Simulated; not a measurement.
# LaAs5, HSE06: a self-consistent calculation at fixed positions

Program: an electronic-structure code (development build), plane waves with its own PAW datasets. The cell is a known structure type with other elements put in, then strained and with its atoms displaced. It was generated, and needn't be a real material.

## Input

Lengths are in Å, energies in eV and positions fractional. Keys for the starting density, mixing and convergence are left out.

```yaml
crystal:
  lattice:
    - [5.895035, -0.034108, 0.021255]
    - [-2.977056, 5.075157, 0.036237]
    - [0.017084, 0.043494, 4.730027]
  atoms:
    - { symbol: La, position: [0.987072, 0.982271, 0.966072] }
    - { symbol: As, position: [0.349156, 0.71128, 0.007808] }
    - { symbol: As, position: [0.669807, 0.366074, 0.989258] }
    - { symbol: As, position: [0.537613, 0.993449, 0.511499] }
    - { symbol: As, position: [0.498723, 0.493041, 0.491055] }
    - { symbol: As, position: [0.011613, 0.519955, 0.535855] }
kpoints:
  mp_grid: { grid: [2, 2, 3], shift: [0, 0, 0] }
magnetization:
  spin_polarized: false
scf:
  occupations: { method: fermi_dirac, width: 0.1148 }
hamiltonian:
  pseudopotentials: { kind: paw }
  xc: hse06
basis:
  ecutwfc: 420
```

## Result

The hybrid ran on the mesh above. Its free energy and density were then corrected to a 4×4×4 mesh, by adding the change that a PBE run showed between the two meshes.

- Free energy: -30541.3767 eV per cell, -5090.2294 eV per atom (its zero depends on the PAW datasets)
- Valence electrons: 86
- k-points at the start of the run: 8
- Spin: not polarised

Electrons near each atom are the smooth valence density's integral over a sphere (radii in Å: La 1.40, As 1.40). The spheres may overlap, only waves up to 11 Å⁻¹ are summed, and the values aren't ionic charges.

| Atom | Electrons |
|---|---|
| La 1 | 8.05 |
| As 2 | 13.89 |
| As 3 | 13.89 |
| As 4 | 13.82 |
| As 5 | 13.78 |
| As 6 | 13.80 |

Long-wave Fourier components of the smooth valence density, as its integral over the cell times exp(-iG·r), in electrons:

| h k l | d, Å | Re | Im |
|---|---|---|---|
| 1 -1 0 | 5.119 | -17.6 | -0.19 |
| 1 0 0 | 5.067 | -18.9 | 3.37 |
| 0 1 0 | 5.057 | -17.1 | 5.29 |
| 0 0 1 | 4.729 | -5.24 | 4.69 |
| 0 1 1 | 3.487 | 5.99 | 1.45 |
| 1 0 1 | 3.485 | 2.79 | 2.70 |
| 1 -1 -1 | 3.479 | 3.26 | -1.58 |
| 1 -1 1 | 3.469 | 5.29 | -6.83 |
| 1 0 -1 | 3.431 | 5.07 | -3.84 |
| 0 1 -1 | 3.423 | 4.68 | 2.08 |
| 2 -1 0 | 2.947 | 12.0 | -1.68 |
| 1 -2 0 | 2.942 | 12.0 | 13.2 |
| 1 1 0 | 2.912 | 12.6 | -0.73 |
| 2 -2 0 | 2.559 | 19.7 | -7.72 |

This state isn't known to be the ground state.
